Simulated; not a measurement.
# Mn2, PBE: a self-consistent calculation at fixed positions

Program: an electronic-structure code (development build), plane waves with its own PAW datasets. The cell is a known structure type with other elements put in, at an estimated volume. It was generated, and needn't be a real material.

## Input

Lengths are in Å, energies in eV and positions fractional. Keys for the starting density, mixing and convergence are left out.

```yaml
crystal:
  lattice:
    - [2.72890206, 0.04062793, -0.02339395]
    - [-1.31825141, 2.34308648, 0.08906548]
    - [0.18768902, 0.07396661, 4.40929349]
  atoms:
    - { symbol: Mn, position: [0.348460468, 0.669844794, 0.244957347], spin: 3.52, spin_axis: [0.0, 0.0, 1.0] }
    - { symbol: Mn, position: [0.648646396, 0.354145823, 0.73911022], spin: 3.52, spin_axis: [0.86603, 0.0, -0.5] }
kpoints:
  mp_grid: { grid: [7, 7, 4], shift: [0.0, 0.0, 0.5] }
magnetization:
  noncollinear: true
  spin_orbit: false
scf:
  occupations: { method: gaussian, width: 0.0314 }
hamiltonian:
  pseudopotentials: { kind: paw }
  xc: pbe
basis:
  ecutwfc: 420
```

## Result

The moments were held by a constraint that the input above leaves out: spin_locking {"lock_directions": true}.

- Free energy: -7796.7718 eV per cell, -3898.3859 eV per atom (its zero depends on the PAW datasets)
- Energy extrapolated to zero smearing: -7796.7706 eV per cell
- Valence electrons: 30
- k-points at the start of the run: 98
- Spin: spinor wavefunctions
- Total spin moment of the cell: about (2.5, 0.0, 1.5) μB

Electrons near each atom are the smooth valence density's integral over a sphere (radii in Å: Mn 1.40). The spheres may overlap, only waves up to 11 Å⁻¹ are summed, and the values aren't ionic charges. The spin moments are the program's own, under a smooth weight round each atom that overlaps its neighbours', so an atom can show some of a neighbour's spin and they needn't add up to the total.

| Atom | Electrons | Spin moment (x, y, z), μB |
|---|---|---|
| Mn 1 | 14.43 | 0.02, 0.00, 2.73 |
| Mn 2 | 14.43 | 2.37, 0.00, -1.35 |

Long-wave Fourier components of the smooth valence density, as its integral over the cell times exp(-iG·r), in electrons:

| h k l | d, Å | Re | Im |
|---|---|---|---|
| 0 0 1 | 4.406 | -0.46 | -0.02 |
| 1 0 0 | 2.395 | -10.4 | -0.09 |
| 0 1 0 | 2.361 | -9.51 | 0.72 |
| 1 -1 0 | 2.329 | -6.11 | -0.52 |
| 0 0 2 | 2.203 | -16.3 | -1.64 |
| 1 0 1 | 2.153 | -12.8 | -0.76 |
| 0 1 1 | 2.125 | 13.4 | -0.34 |
| 1 -1 1 | 2.062 | 14.3 | 1.94 |
| 1 0 -1 | 2.058 | 12.6 | -0.52 |
| 1 -1 -1 | 2.056 | -14.2 | -0.49 |
| 0 1 -1 | 2.040 | -12.5 | 1.57 |
| 1 0 2 | 1.666 | 7.46 | 0.82 |
| 0 1 2 | 1.652 | 6.21 | 0.15 |
| 1 -1 2 | 1.603 | 3.69 | 0.69 |
